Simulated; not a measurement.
# O8V4, r2SCAN: a self-consistent calculation at fixed positions

Program: an electronic-structure code (development build), plane waves with its own PAW datasets. The cell matches entry 1521122 of the Crystallography Open Database, at 1.000 times its volume per atom.

## Input

Lengths are in Å, energies in eV and positions fractional. Keys for the starting density, mixing and convergence are left out.

```yaml
crystal:
  lattice:
    - [4.5415, 2.8815, 0.0]
    - [4.5415, -2.8815, 0.0]
    - [0.02373, 0.0, -4.53194]
  atoms:
    - { symbol: O, position: [0.122, 0.122, 0.221] }
    - { symbol: O, position: [0.878, 0.878, 0.779] }
    - { symbol: V, position: [0.265, 0.735, 0.0] }
    - { symbol: V, position: [0.735, 0.265, 0.0] }
    - { symbol: V, position: [0.24, 0.24, 0.493] }
    - { symbol: V, position: [0.76, 0.76, 0.507] }
    - { symbol: O, position: [0.371, 0.901, 0.693] }
    - { symbol: O, position: [0.099, 0.629, 0.307] }
    - { symbol: O, position: [0.629, 0.099, 0.307] }
    - { symbol: O, position: [0.901, 0.371, 0.693] }
    - { symbol: O, position: [0.608, 0.608, 0.202] }
    - { symbol: O, position: [0.392, 0.392, 0.798] }
kpoints:
  mp_grid: { grid: [4, 4, 4], shift: [0.5, 0.5, 0.5] }
magnetization:
  spin_polarized: false
scf:
  occupations: { method: gaussian, width: 0.078 }
  lower_state_search: "off"
hamiltonian:
  pseudopotentials: { kind: paw }
  xc: r2scan
basis:
  ecutwfc: 500
```

## Result

- Free energy: -16225.7629 eV per cell, -1352.1469 eV per atom (its zero depends on the PAW datasets)
- Energy extrapolated to zero smearing: -16225.7546 eV per cell
- Valence electrons: 100
- k-points at the start of the run: 20
- Spin: not polarised

Electrons near each atom are the smooth valence density's integral over a sphere (radii in Å: O 0.95, V 1.40). The spheres may overlap, only waves up to 11 Å⁻¹ are summed, and the values aren't ionic charges.

| Atom | Electrons |
|---|---|
| O 1 | 5.83 |
| O 2 | 5.83 |
| V 3 | 13.21 |
| V 4 | 13.21 |
| V 5 | 13.92 |
| V 6 | 13.92 |
| O 7 | 5.78 |
| O 8 | 5.78 |
| O 9 | 5.78 |
| O 10 | 5.78 |
| O 11 | 5.78 |
| O 12 | 5.78 |

Long-wave Fourier components of the smooth valence density, as its integral over the cell times exp(-iG·r), in electrons:

| h k l | d, Å | Re | Im |
|---|---|---|---|
| 1 1 0 | 4.541 | -0.09 | 0.00 |
| 0 0 1 | 4.532 | -2.35 | 0.00 |
| 0 1 1 | 3.321 | -4.46 | 0.00 |
| 1 0 1 | 3.321 | -4.46 | 0.00 |
| 0 1 -1 | 3.312 | -3.93 | 0.00 |
| 1 0 -1 | 3.312 | -3.93 | 0.00 |
| 1 1 1 | 3.216 | 34.7 | 0.00 |
| 1 1 -1 | 3.200 | 35.9 | 0.00 |
| 1 -1 0 | 2.881 | 0.56 | 0.00 |
| 1 2 0 | 2.680 | -7.48 | 0.00 |
| 2 1 0 | 2.680 | -7.48 | 0.00 |
| 0 2 0 | 2.433 | -23.4 | 0.00 |
| 2 0 0 | 2.433 | -23.4 | 0.00 |
| 1 -1 1 | 2.432 | -18.6 | 0.00 |

This state isn't known to be the ground state.
